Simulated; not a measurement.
# S8Tl4Au4, PBE: a self-consistent calculation at fixed positions

Program: an electronic-structure code (development build), plane waves with its own PAW datasets. The cell is disordered. It was generated, and needn't be a real material.

## Input

Lengths are in Å, energies in eV and positions fractional. Keys for the starting density, mixing and convergence are left out.

```yaml
crystal:
  lattice:
    - [7.791348, -0.929041, -0.656317]
    - [0.406223, 7.660286, -0.267304]
    - [-1.209269, -0.241482, 6.693702]
  atoms:
    - { symbol: S, position: [0.367146, 0.979116, 0.883893] }
    - { symbol: S, position: [0.508424, 0.561929, 0.752193] }
    - { symbol: S, position: [0.99811, 0.836093, 0.474816] }
    - { symbol: S, position: [0.617572, 0.762626, 0.108837] }
    - { symbol: S, position: [0.464745, 0.373253, 0.053941] }
    - { symbol: S, position: [0.161481, 0.950176, 0.201536] }
    - { symbol: S, position: [0.258883, 0.181265, 0.572879] }
    - { symbol: S, position: [0.923403, 0.52451, 0.964082] }
    - { symbol: Tl, position: [0.791278, 0.844533, 0.783345] }
    - { symbol: Tl, position: [0.26587, 0.592989, 0.275515] }
    - { symbol: Tl, position: [0.716418, 0.497032, 0.451749] }
    - { symbol: Tl, position: [0.537447, 0.0863, 0.321852] }
    - { symbol: Au, position: [0.920912, 0.201658, 0.278613] }
    - { symbol: Au, position: [0.070116, 0.188264, 0.888252] }
    - { symbol: Au, position: [0.127638, 0.524075, 0.664623] }
    - { symbol: Au, position: [0.666634, 0.230124, 0.789608] }
kpoints:
  mp_grid: { grid: [3, 3, 3], shift: [0.0, 0.0, 0.5] }
magnetization:
  spin_polarized: false
scf:
  occupations: { method: fermi_dirac }
  lower_state_search: "off"
hamiltonian:
  pseudopotentials: { kind: paw }
  xc: pbe
basis:
  ecutwfc: 420
```

## Result

- Free energy: -105582.5610 eV per cell, -6598.9101 eV per atom (its zero depends on the PAW datasets)
- Energy extrapolated to zero smearing: -105582.3696 eV per cell
- Valence electrons: 176
- k-points at the start of the run: 14
- Spin: not polarised

Electrons near each atom are the smooth valence density's integral over a sphere (radii in Å: S 1.32, Tl 1.40, Au 1.40). The spheres may overlap, only waves up to 11 Å⁻¹ are summed, and the values aren't ionic charges.

| Atom | Electrons |
|---|---|
| S 1 | 4.89 |
| S 2 | 4.98 |
| S 3 | 4.95 |
| S 4 | 4.96 |
| S 5 | 5.03 |
| S 6 | 4.97 |
| S 7 | 4.92 |
| S 8 | 5.01 |
| Tl 9 | 11.16 |
| Tl 10 | 11.15 |
| Tl 11 | 11.18 |
| Tl 12 | 11.17 |
| Au 13 | 17.56 |
| Au 14 | 17.55 |
| Au 15 | 17.55 |
| Au 16 | 17.58 |

Long-wave Fourier components of the smooth valence density, as its integral over the cell times exp(-iG·r), in electrons:

| h k l | d, Å | Re | Im |
|---|---|---|---|
| 0 1 0 | 7.624 | -6.33 | -31.5 |
| 1 0 0 | 7.589 | 17.4 | 8.68 |
| 0 0 1 | 6.552 | -0.03 | 13.2 |
| 1 0 -1 | 5.754 | 3.98 | -5.83 |
| 1 -1 0 | 5.624 | -10.6 | 16.0 |
| 0 1 -1 | 5.230 | 10.6 | -0.26 |
| 1 1 0 | 5.162 | 6.75 | 1.47 |
| 0 1 1 | 4.744 | 17.3 | -16.2 |
| 1 1 -1 | 4.641 | 14.2 | 3.02 |
| 1 -1 -1 | 4.546 | 6.67 | 3.05 |
| 1 0 1 | 4.423 | -4.70 | 4.63 |
| 1 -1 1 | 4.035 | 15.0 | 12.9 |
| 0 2 0 | 3.812 | -4.26 | -28.4 |
| 2 0 0 | 3.794 | 0.27 | -24.9 |

This state isn't known to be the ground state.
